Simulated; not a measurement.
# Sb8Se8I8, r2SCAN: a self-consistent calculation at fixed positions

Program: an electronic-structure code (development build), plane waves with its own PAW datasets. The cell is strained, with displaced atoms. It was generated, and needn't be a real material.

## Input

Lengths are in Å, energies in eV and positions fractional. Keys for the starting density, mixing and convergence are left out.

```yaml
crystal:
  lattice:
    - [8.687379, -0.095052, 0.055616]
    - [-0.0902, 8.268836, 0.082021]
    - [0.066575, 0.103465, 10.442315]
  atoms:
    - { symbol: Sb, position: [0.115764, 0.129904, 0.128015] }
    - { symbol: Sb, position: [0.129488, 0.624891, 0.129275] }
    - { symbol: Sb, position: [0.377208, 0.378504, 0.630212] }
    - { symbol: Sb, position: [0.378174, 0.869557, 0.627512] }
    - { symbol: Sb, position: [0.614031, 0.126372, 0.370158] }
    - { symbol: Sb, position: [0.620508, 0.624967, 0.369886] }
    - { symbol: Sb, position: [0.8854, 0.372589, 0.872247] }
    - { symbol: Sb, position: [0.877445, 0.875472, 0.870914] }
    - { symbol: Se, position: [0.836655, 0.123154, 0.044186] }
    - { symbol: Se, position: [0.83463, 0.625577, 0.042967] }
    - { symbol: Se, position: [0.663192, 0.381482, 0.553815] }
    - { symbol: Se, position: [0.669077, 0.872919, 0.546588] }
    - { symbol: Se, position: [0.331455, 0.127574, 0.450897] }
    - { symbol: Se, position: [0.330868, 0.628117, 0.453812] }
    - { symbol: Se, position: [0.169266, 0.368976, 0.947845] }
    - { symbol: Se, position: [0.159346, 0.877453, 0.953005] }
    - { symbol: I, position: [0.512659, 0.120805, 0.829913] }
    - { symbol: I, position: [0.511936, 0.624995, 0.827776] }
    - { symbol: I, position: [0.990443, 0.367896, 0.325546] }
    - { symbol: I, position: [0.984482, 0.872133, 0.324258] }
    - { symbol: I, position: [0.016291, 0.12543, 0.670892] }
    - { symbol: I, position: [0.018018, 0.622179, 0.668447] }
    - { symbol: I, position: [0.477373, 0.377754, 0.16979] }
    - { symbol: I, position: [0.483671, 0.876211, 0.1715] }
kpoints:
  mp_grid: { grid: [2, 2, 2], shift: [0.5, 0.0, 0.0] }
magnetization:
  spin_polarized: false
scf:
  occupations: { method: fermi_dirac }
  lower_state_search: "off"
hamiltonian:
  pseudopotentials: { kind: paw }
  xc: r2scan
basis:
  ecutwfc: 500
```

## Result

- Free energy: -156050.3335 eV per cell, -6502.0972 eV per atom (its zero depends on the PAW datasets)
- Energy extrapolated to zero smearing: -156050.3332 eV per cell
- Valence electrons: 384
- k-points at the start of the run: 4
- Spin: not polarised

Electrons near each atom are the smooth valence density's integral over a sphere (radii in Å: Sb 1.40, Se 1.40, I 1.40). The spheres may overlap, only waves up to 11 Å⁻¹ are summed, and the values aren't ionic charges.

| Atom | Electrons |
|---|---|
| Sb 1 | 12.91 |
| Sb 2 | 12.82 |
| Sb 3 | 12.87 |
| Sb 4 | 12.86 |
| Sb 5 | 12.86 |
| Sb 6 | 12.85 |
| Sb 7 | 12.90 |
| Sb 8 | 12.90 |
| Se 9 | 15.04 |
| Se 10 | 14.97 |
| Se 11 | 14.98 |
| Se 12 | 14.97 |
| Se 13 | 14.99 |
| Se 14 | 15.00 |
| Se 15 | 15.01 |
| Se 16 | 15.01 |
| I 17 | 15.08 |
| I 18 | 15.08 |
| I 19 | 15.08 |
| I 20 | 15.08 |
| I 21 | 15.08 |
| I 22 | 15.08 |
| I 23 | 15.08 |
| I 24 | 15.07 |

Long-wave Fourier components of the smooth valence density, as the integral over the cell of the density times exp(-iG·r), in electrons:

| h k l | d, Å | Re | Im |
|---|---|---|---|
| 0 0 1 | 10.440 | 1.04 | 0.97 |
| 1 0 0 | 8.685 | 0.87 | -3.71 |
| 0 1 0 | 8.266 | -0.27 | 0.08 |
| 1 0 1 | 6.720 | 50.7 | 0.97 |
| 1 0 -1 | 6.634 | 53.0 | 0.41 |
| 0 1 1 | 6.545 | 1.69 | -2.93 |
| 0 1 -1 | 6.418 | 1.59 | -0.45 |
| 1 -1 0 | 6.055 | 3.70 | 3.76 |
| 1 1 0 | 5.923 | -0.35 | -0.01 |
| 1 -1 -1 | 5.250 | 0.86 | 1.09 |
| 1 -1 1 | 5.225 | 1.05 | 0.57 |
| 0 0 2 | 5.220 | 24.3 | -0.17 |
| 1 1 1 | 5.204 | 0.91 | 0.94 |
| 1 1 -1 | 5.101 | -0.25 | -0.04 |

This state isn't known to be the ground state.
